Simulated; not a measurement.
# Eu4S8Si2, PBE +U: a self-consistent calculation at fixed positions

Program: an electronic-structure code (development build), plane waves with its own PAW datasets. The cell matches entry 1531335 of the Crystallography Open Database, at 1.010 times its volume per atom.

## Input

Lengths are in Å, energies in eV and positions fractional. Keys for the starting density, mixing and convergence are left out.

```yaml
crystal:
  lattice:
    - [6.53970286, 0.0, 0.0]
    - [0.0, 6.61827442, 0.0]
    - [-2.60846551, 0.0, 7.82446332]
  atoms:
    - { symbol: Eu, position: [0.78518, 0.25, 0.45238], spin: 7.0 }
    - { symbol: Eu, position: [0.21482, 0.75, 0.54762], spin: 7.0 }
    - { symbol: S, position: [0.0053, 0.0, 0.2361], spin: 0.0 }
    - { symbol: S, position: [0.9947, 0.5, 0.7639], spin: 0.0 }
    - { symbol: S, position: [0.9947, 0.0, 0.7639], spin: 0.0 }
    - { symbol: S, position: [0.0053, 0.5, 0.2361], spin: 0.0 }
    - { symbol: S, position: [0.4166, 0.25, 0.1353], spin: 0.0 }
    - { symbol: S, position: [0.5834, 0.75, 0.8647], spin: 0.0 }
    - { symbol: Eu, position: [0.72205, 0.25, 0.92783], spin: 7.0 }
    - { symbol: Eu, position: [0.27795, 0.75, 0.07217], spin: 7.0 }
    - { symbol: S, position: [0.3853, 0.25, 0.5625], spin: 0.0 }
    - { symbol: S, position: [0.6147, 0.75, 0.4375], spin: 0.0 }
    - { symbol: Si, position: [0.2187, 0.25, 0.2964], spin: 0.0 }
    - { symbol: Si, position: [0.7813, 0.75, 0.7036], spin: 0.0 }
kpoints:
  mp_grid: { grid: [3, 3, 3], shift: [0.5, 0.5, 0.0] }
magnetization:
  spin_polarized: true
scf:
  occupations: { method: cold, width: 0.0132 }
  lower_state_search: "off"
hamiltonian:
  pseudopotentials: { kind: paw }
  xc: pbe
  hubbard:
    projectors: all-electron-ortho-atomic
    sites: [{ species: Eu, l: f, u_eff: 2.82 }]
basis:
  ecutwfc: 420
```

## Result

- Free energy: -43575.1175 eV per cell, -3112.5084 eV per atom (its zero depends on the PAW datasets)
- Energy extrapolated to zero smearing: -43575.1175 eV per cell
- Valence electrons: 124
- k-points at the start of the run: 10
- Spin: collinear
- Total spin moment of the cell: about 28.0 μB

Electrons near each atom are the smooth valence density's integral over a sphere (radii in Å: Eu 1.40, S 1.32, Si 1.40). The spheres may overlap, only waves up to 11 Å⁻¹ are summed, and the values aren't ionic charges. The spin moments are the program's own, from other spheres that don't overlap.

| Atom | Electrons | Spin moment, μB |
|---|---|---|
| Eu 1 | 14.82 | 6.86 |
| Eu 2 | 14.82 | 6.86 |
| S 3 | 5.48 | -0.02 |
| S 4 | 5.48 | -0.02 |
| S 5 | 5.48 | -0.02 |
| S 6 | 5.48 | -0.02 |
| S 7 | 5.44 | -0.02 |
| S 8 | 5.44 | -0.02 |
| Eu 9 | 14.78 | 6.89 |
| Eu 10 | 14.78 | 6.89 |
| S 11 | 5.43 | -0.02 |
| S 12 | 5.43 | -0.02 |
| Si 13 | 4.18 | 0.00 |
| Si 14 | 4.18 | 0.00 |

Long-wave Fourier components of the smooth valence density, as its integral over the cell times exp(-iG·r), in electrons:

| h k l | d, Å | Re | Im |
|---|---|---|---|
| 0 0 1 | 7.824 | -4.65 | 0.00 |
| 1 0 0 | 6.204 | 6.30 | 0.00 |
| 1 0 -1 | 5.844 | 3.40 | 0.00 |
| 0 1 1 | 5.053 | -4.30 | 0.00 |
| 0 1 -1 | 5.053 | 4.30 | 0.00 |
| 1 1 0 | 4.526 | 36.0 | 0.00 |
| 1 -1 0 | 4.526 | -36.0 | 0.00 |
| 1 1 -1 | 4.380 | 3.49 | 0.00 |
| 1 -1 -1 | 4.380 | -3.49 | 0.00 |
| 1 0 1 | 4.251 | -15.6 | 0.00 |
| 1 0 -2 | 3.915 | 19.9 | 0.00 |
| 0 0 2 | 3.912 | 20.7 | 0.00 |
| 1 1 1 | 3.577 | 0.49 | 0.00 |
| 1 -1 1 | 3.577 | -0.49 | 0.00 |

This state isn't known to be the ground state.
